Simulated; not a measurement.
# Ba3Bi3C3, a composed functional: a self-consistent calculation at fixed positions

Program: an electronic-structure code (development build), plane waves with its own PAW datasets. The cell is a known structure type with other elements put in, then strained and with its atoms displaced. It was generated, and needn't be a real material.

## Input

Lengths are in Å, energies in eV and positions fractional. Keys for the starting density, mixing and convergence are left out.

```yaml
crystal:
  lattice:
    - [4.077263, 7.059824, -0.32106]
    - [-4.313945, 7.196473, -0.248845]
    - [-0.042795, -0.194985, 4.784802]
  atoms:
    - { symbol: Ba, position: [0.437925, 0.572388, 0.013522] }
    - { symbol: Ba, position: [0.542086, 0.004639, 0.025948] }
    - { symbol: Ba, position: [0.987395, 0.434004, 0.961757] }
    - { symbol: Bi, position: [0.007478, 0.02773, 0.020568] }
    - { symbol: C, position: [0.245314, 0.991033, 0.499005] }
    - { symbol: C, position: [0.012439, 0.749606, 0.459785] }
    - { symbol: C, position: [0.816641, 0.201179, 0.493559] }
    - { symbol: Bi, position: [0.673581, 0.651916, 0.506977] }
    - { symbol: Bi, position: [0.335984, 0.323038, 0.496306] }
kpoints:
  mp_grid: { grid: [2, 2, 2], shift: [0, 0, 0] }
magnetization:
  spin_polarized: false
scf:
  occupations: { method: fermi_dirac }
hamiltonian:
  pseudopotentials: { kind: paw }
  xc:
    exchange: pbe
    correlation: pbe
    exx: [{ coeff: 0.179, omega: 1.136 }, { coeff: 0.031 }]
basis:
  ecutwfc: 420
```

## Result

The hybrid ran on the mesh above. Its free energy and density were then corrected to a 3×3×4 mesh, by adding the change that a PBE run showed between the two meshes.

- Free energy: -55792.7244 eV per cell, -6199.1916 eV per atom (its zero depends on the PAW datasets)
- Valence electrons: 87
- k-points at the start of the run: 8
- Spin: not polarised

Electrons near each atom are the smooth valence density's integral over a sphere (radii in Å: Ba 1.40, Bi 1.40, C 1.06). The spheres may overlap, only waves up to 11 Å⁻¹ are summed, and the values aren't ionic charges.

| Atom | Electrons |
|---|---|
| Ba 1 | 7.38 |
| Ba 2 | 7.36 |
| Ba 3 | 7.41 |
| Bi 4 | 12.65 |
| C 5 | 3.02 |
| C 6 | 2.97 |
| C 7 | 3.02 |
| Bi 8 | 12.96 |
| Bi 9 | 12.91 |

Long-wave Fourier components of the smooth valence density, as its integral over the cell times exp(-iG·r), in electrons:

| h k l | d, Å | Re | Im |
|---|---|---|---|
| 0 1 0 | 7.333 | -2.33 | -2.92 |
| 1 0 0 | 7.118 | -1.55 | -1.16 |
| 1 1 0 | 7.108 | -2.83 | -5.89 |
| 0 0 1 | 4.772 | -3.15 | -2.23 |
| 1 -1 0 | 4.193 | 22.1 | 2.04 |
| 1 2 0 | 4.187 | 22.2 | 1.64 |
| 1 1 -1 | 4.120 | 10.8 | -0.31 |
| 1 0 -1 | 4.073 | 12.0 | -0.90 |
| 2 1 0 | 4.067 | 24.8 | -4.45 |
| 0 1 -1 | 4.046 | 12.0 | 2.08 |
| 0 1 1 | 3.956 | 12.7 | -4.01 |
| 1 0 1 | 3.863 | 10.4 | -0.26 |
| 1 1 1 | 3.821 | 13.8 | -4.51 |
| 0 2 0 | 3.667 | 8.13 | -6.43 |

This state isn't known to be the ground state.
